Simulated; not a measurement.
# ReH3, a composed functional: a self-consistent calculation at fixed positions

Program: an electronic-structure code (development build), plane waves with its own PAW datasets. The system is an isolated atom, molecule or cluster in a periodic box.

## Input

Lengths are in Å, energies in eV and positions fractional. Keys for the starting density, mixing and convergence are left out.

```yaml
crystal:
  lattice:
    - [12.872442, 0.0, 0.0]
    - [0.0, 12.872442, 0.0]
    - [0.0, 0.0, 12.872442]
  atoms:
    - { symbol: Re, position: [0.5, 0.5, 0.5], spin: 2 }
    - { symbol: H, position: [0.624347765, 0.5, 0.551084153] }
    - { symbol: H, position: [0.437826117, 0.607688324, 0.551084153] }
    - { symbol: H, position: [0.437826117, 0.392311676, 0.551084153] }
kpoints:
  mp_grid: { grid: [1, 1, 1], shift: [0, 0, 0] }
magnetization:
  spin_polarized: true
scf:
  occupations: { method: fermi_dirac }
hamiltonian:
  pseudopotentials: { kind: paw }
  xc: { preset: r2scan0, exx: 0.249 }
basis:
  ecutwfc: 500
```

## Result

- Free energy: -10918.3296 eV per cell, -2729.5824 eV per atom (its zero depends on the PAW datasets)
- Energy extrapolated to zero smearing: -10918.3296 eV per cell
- Valence electrons: 18
- k-points at the start of the run: 1
- Spin: collinear
- Total spin moment of the cell: about 2.0 μB

Electrons near each atom are the smooth valence density's integral over a sphere (radii in Å: Re 1.40, H 0.66). The spheres may overlap, only waves up to 11 Å⁻¹ are summed, and the values aren't ionic charges. The spin moments are the program's own, from other spheres that don't overlap.

| Atom | Electrons | Spin moment, μB |
|---|---|---|
| Re 1 | 13.44 | 0.71 |
| H 2 | 0.67 | -0.04 |
| H 3 | 0.67 | -0.03 |
| H 4 | 0.67 | -0.03 |

Long-wave Fourier components of the smooth valence density, as its integral over the cell times exp(-iG·r), in electrons:

| h k l | d, Å | Re | Im |
|---|---|---|---|
| 0 0 1 | 12.872 | -17.2 | 1.12 |
| 0 1 0 | 12.872 | -16.9 | 0.00 |
| 1 0 0 | 12.872 | -16.9 | -0.06 |
| 0 1 1 | 9.102 | 16.2 | -0.94 |
| 0 1 -1 | 9.102 | 16.2 | 0.94 |
| 1 0 1 | 9.102 | 16.2 | -0.88 |
| 1 0 -1 | 9.102 | 16.2 | 1.00 |
| 1 1 0 | 9.102 | 15.9 | -0.12 |
| 1 -1 0 | 9.102 | 15.9 | -0.12 |
| 1 1 1 | 7.432 | -15.2 | 0.89 |
| 1 1 -1 | 7.432 | -15.3 | -0.66 |
| 1 -1 1 | 7.432 | -15.2 | 0.89 |
| 1 -1 -1 | 7.432 | -15.3 | -0.66 |
| 0 0 2 | 6.436 | 15.2 | -1.97 |

This state isn't known to be the ground state.
